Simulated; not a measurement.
# Nb2O6Ca2, LDA: a self-consistent calculation at fixed positions

Program: an electronic-structure code (development build), plane waves with its own PAW datasets. The cell is a known structure type with other elements put in, at an estimated volume. It was generated, and needn't be a real material.

## Input

Lengths are in Å, energies in eV and positions fractional. Keys for the starting density, mixing and convergence are left out.

```yaml
crystal:
  lattice:
    - [4.08670788, 0.0, 0.0]
    - [0.0, 4.08670788, 0.0]
    - [0.0, 0.0, 8.17341577]
  atoms:
    - { symbol: Nb, position: [0.0, 0.0, 0.0], spin: 1.0 }
    - { symbol: Nb, position: [0.0, 0.0, 0.5], spin: 1.0 }
    - { symbol: O, position: [0.5, 0.0, 0.0] }
    - { symbol: O, position: [0.5, 0.0, 0.5] }
    - { symbol: O, position: [0.0, 0.5, 0.0] }
    - { symbol: O, position: [0.0, 0.5, 0.5] }
    - { symbol: O, position: [0.0, 0.0, 0.25] }
    - { symbol: O, position: [0.0, 0.0, 0.75] }
    - { symbol: Ca, position: [0.5, 0.5, 0.25] }
    - { symbol: Ca, position: [0.5, 0.5, 0.75] }
kpoints:
  mp_grid: { grid: [5, 5, 3], shift: [0.0, 0.0, 0.5] }
magnetization:
  spin_polarized: true
scf:
  occupations: { method: fermi_dirac }
hamiltonian:
  pseudopotentials: { kind: paw }
  xc: lda
basis:
  ecutwfc: 420
```

## Result

- Free energy: -15774.5981 eV per cell, -1577.4598 eV per atom (its zero depends on the PAW datasets)
- Energy extrapolated to zero smearing: -15774.5339 eV per cell
- Valence electrons: 82
- k-points at the start of the run: 12
- Spin: collinear, with every site's spin moment under 0.01 μB

Electrons near each atom are the smooth valence density's integral over a sphere (radii in Å: Nb 1.40, O 0.95, Ca 1.40). The spheres may overlap, only waves up to 11 Å⁻¹ are summed, and the values aren't ionic charges.

| Atom | Electrons |
|---|---|
| Nb 1 | 11.87 |
| Nb 2 | 11.87 |
| O 3 | 5.68 |
| O 4 | 5.68 |
| O 5 | 5.68 |
| O 6 | 5.68 |
| O 7 | 5.68 |
| O 8 | 5.68 |
| Ca 9 | 8.26 |
| Ca 10 | 8.26 |

Long-wave Fourier components of the smooth valence density, as the integral over the cell of the density times exp(-iG·r), in electrons:

| h k l | d, Å | Re | Im |
|---|---|---|---|
| 0 0 2 | 4.087 | 14.2 | 0.00 |
| 0 1 0 | 4.087 | 14.2 | 0.00 |
| 1 0 0 | 4.087 | 14.2 | 0.00 |
| 0 1 2 | 2.890 | 14.8 | 0.00 |
| 0 1 -2 | 2.890 | 14.8 | 0.00 |
| 1 0 2 | 2.890 | 14.8 | 0.00 |
| 1 0 -2 | 2.890 | 14.8 | 0.00 |
| 1 1 0 | 2.890 | 14.8 | 0.00 |
| 1 -1 0 | 2.890 | 14.8 | 0.00 |
| 1 1 2 | 2.360 | -21.0 | 0.00 |
| 1 1 -2 | 2.360 | -21.0 | 0.00 |
| 1 -1 2 | 2.360 | -21.0 | 0.00 |
| 1 -1 -2 | 2.360 | -21.0 | 0.00 |
| 0 0 4 | 2.043 | 33.6 | 0.00 |

This state isn't known to be the ground state.
